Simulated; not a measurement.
# Ba2Ni2F8, a composed functional: a self-consistent calculation at fixed positions

Program: an electronic-structure code (development build), plane waves with its own PAW datasets. The cell is a slab in vacuum. It was generated, and needn't be a real material.

## Input

Lengths are in Å, energies in eV and positions fractional. Keys for the starting density, mixing and convergence are left out.

```yaml
crystal:
  lattice:
    - [5.711707, 0.0, 0.0]
    - [-0.182149, 4.078701, 0.0]
    - [0.0, 0.0, 23.05895153]
  atoms:
    - { symbol: Ba, position: [0.221056, 0.26048, 0.40833511] }
    - { symbol: Ba, position: [0.742729, 0.226621, 0.59406476] }
    - { symbol: Ni, position: [0.288916, 0.727662, 0.55714605], spin: 2.0 }
    - { symbol: Ni, position: [0.783013, 0.721504, 0.44675143], spin: -2.0 }
    - { symbol: F, position: [0.470171, 0.723602, 0.6313796] }
    - { symbol: F, position: [0.958615, 0.744527, 0.3686204] }
    - { symbol: F, position: [0.980469, 0.629632, 0.59568851] }
    - { symbol: F, position: [0.514805, 0.784763, 0.39605964] }
    - { symbol: F, position: [0.110492, 0.661488, 0.48186178] }
    - { symbol: F, position: [0.566565, 0.742581, 0.51666599] }
    - { symbol: F, position: [0.31263, 0.276696, 0.55045949] }
    - { symbol: F, position: [0.764142, 0.259728, 0.44904592] }
kpoints:
  mp_grid: { grid: [3, 5, 1], shift: [0.5, 0.5, 0.0] }
magnetization:
  spin_polarized: true
scf:
  occupations: { method: fermi_dirac }
hamiltonian:
  pseudopotentials: { kind: paw }
  xc:
    exchange: { pbe: { weight: 1.0, kappa: 1.018, mu: 0.2322 } }
    correlation: lyp
efield:
  axis: 3
  dipole_correction: true
basis:
  ecutwfc: 420
```

## Result

- Free energy: -30119.2698 eV per cell, -2509.9391 eV per atom (its zero depends on the PAW datasets)
- Energy extrapolated to zero smearing: -30119.2689 eV per cell
- Valence electrons: 112
- k-points at the start of the run: 8
- Spin: collinear
- Total spin moment of the cell: about 0.0 μB

Electrons near each atom are the smooth valence density's integral over a sphere (radii in Å: Ba 1.40, Ni 1.38, F 0.96). The spheres may overlap, only waves up to 11 Å⁻¹ are summed, and the values aren't ionic charges. The spin moments are the program's own, from other spheres that don't overlap.

| Atom | Electrons | Spin moment, μB |
|---|---|---|
| Ba 1 | 7.35 | 0.00 |
| Ba 2 | 7.49 | 0.00 |
| Ni 3 | 17.98 | 1.56 |
| Ni 4 | 17.64 | -1.58 |
| F 5 | 6.69 | 0.06 |
| F 6 | 6.68 | -0.06 |
| F 7 | 6.79 | 0.03 |
| F 8 | 6.71 | -0.07 |
| F 9 | 6.75 | 0.01 |
| F 10 | 6.77 | 0.01 |
| F 11 | 6.74 | 0.09 |
| F 12 | 6.73 | -0.08 |

Long-wave Fourier components of the smooth valence density, as its integral over the cell times exp(-iG·r), in electrons:

| h k l | d, Å | Re | Im |
|---|---|---|---|
| 0 0 1 | 23.059 | -97.8 | 0.13 |
| 0 0 2 | 11.530 | 61.8 | -0.36 |
| 0 0 3 | 7.686 | -20.0 | 0.68 |
| 0 0 4 | 5.765 | -11.9 | -0.88 |
| 1 0 0 | 5.706 | -2.81 | 1.11 |
| 1 0 1 | 5.539 | 11.2 | -8.09 |
| 1 0 -1 | 5.539 | -6.15 | 6.68 |
| 1 0 2 | 5.114 | -18.6 | 10.3 |
| 1 0 -2 | 5.114 | 14.9 | -10.9 |
| 0 0 5 | 4.612 | 26.0 | 0.66 |
| 1 0 3 | 4.582 | 24.9 | -7.66 |
| 1 0 -3 | 4.582 | -22.6 | 10.1 |
| 0 1 0 | 4.079 | -13.5 | 41.5 |
| 1 0 4 | 4.055 | -29.7 | 3.85 |

This state isn't known to be the ground state.
